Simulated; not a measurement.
# CH4, r2SCAN: a self-consistent calculation at fixed positions

Program: an electronic-structure code (development build), plane waves with its own PAW datasets. The system is an isolated atom, molecule or cluster in a periodic box.

## Input

Lengths are in Å, energies in eV and positions fractional. Keys for the starting density, mixing and convergence are left out.

```yaml
crystal:
  lattice:
    - [10.723566, 0.0, 0.0]
    - [0.0, 10.940332, 0.0]
    - [0.0, 0.0, 10.884371]
  atoms:
    - { symbol: C, position: [0.51211003, 0.4936188, 0.481231874] }
    - { symbol: H, position: [0.568484039, 0.577033898, 0.487538638] }
    - { symbol: H, position: [0.556818661, 0.422966102, 0.425140774] }
    - { symbol: H, position: [0.486569823, 0.456699326, 0.574859226] }
    - { symbol: H, position: [0.431515961, 0.529678479, 0.436413419] }
kpoints:
  mp_grid: { grid: [1, 1, 1], shift: [0.0, 0.0, 0.0] }
magnetization:
  spin_polarized: false
scf:
  occupations: { method: fixed }
  lower_state_search: "off"
hamiltonian:
  pseudopotentials: { kind: paw }
  xc: r2scan
basis:
  ecutwfc: 500
```

## Result

- Free energy: -316.5897 eV per cell, -63.3179 eV per atom (its zero depends on the PAW datasets)
- Valence electrons: 8
- k-points at the start of the run: 1
- Spin: not polarised

Electrons near each atom are the smooth valence density's integral over a sphere (radii in Å: C 1.06, H 0.66). The spheres may overlap, only waves up to 11 Å⁻¹ are summed, and the values aren't ionic charges.

| Atom | Electrons |
|---|---|
| C 1 | 4.58 |
| H 2 | 0.87 |
| H 3 | 0.87 |
| H 4 | 0.83 |
| H 5 | 0.91 |

Long-wave Fourier components of the smooth valence density, as its integral over the cell times exp(-iG·r), in electrons:

| h k l | d, Å | Re | Im |
|---|---|---|---|
| 0 1 0 | 10.940 | -7.45 | -0.24 |
| 0 0 1 | 10.884 | -7.41 | -0.90 |
| 1 0 0 | 10.724 | -7.45 | 0.55 |
| 0 1 1 | 7.716 | 6.90 | 1.00 |
| 0 1 -1 | 7.716 | 6.91 | -0.65 |
| 1 1 0 | 7.658 | 6.97 | -0.21 |
| 1 -1 0 | 7.658 | 6.92 | -0.72 |
| 1 0 1 | 7.639 | 6.99 | 0.28 |
| 1 0 -1 | 7.639 | 6.81 | -1.33 |
| 1 1 1 | 6.263 | -6.52 | -0.56 |
| 1 1 -1 | 6.263 | -6.38 | 1.07 |
| 1 -1 1 | 6.263 | -6.50 | -0.02 |
| 1 -1 -1 | 6.263 | -6.36 | 1.31 |
| 0 2 0 | 5.470 | 6.02 | 0.41 |

This state isn't known to be the ground state.
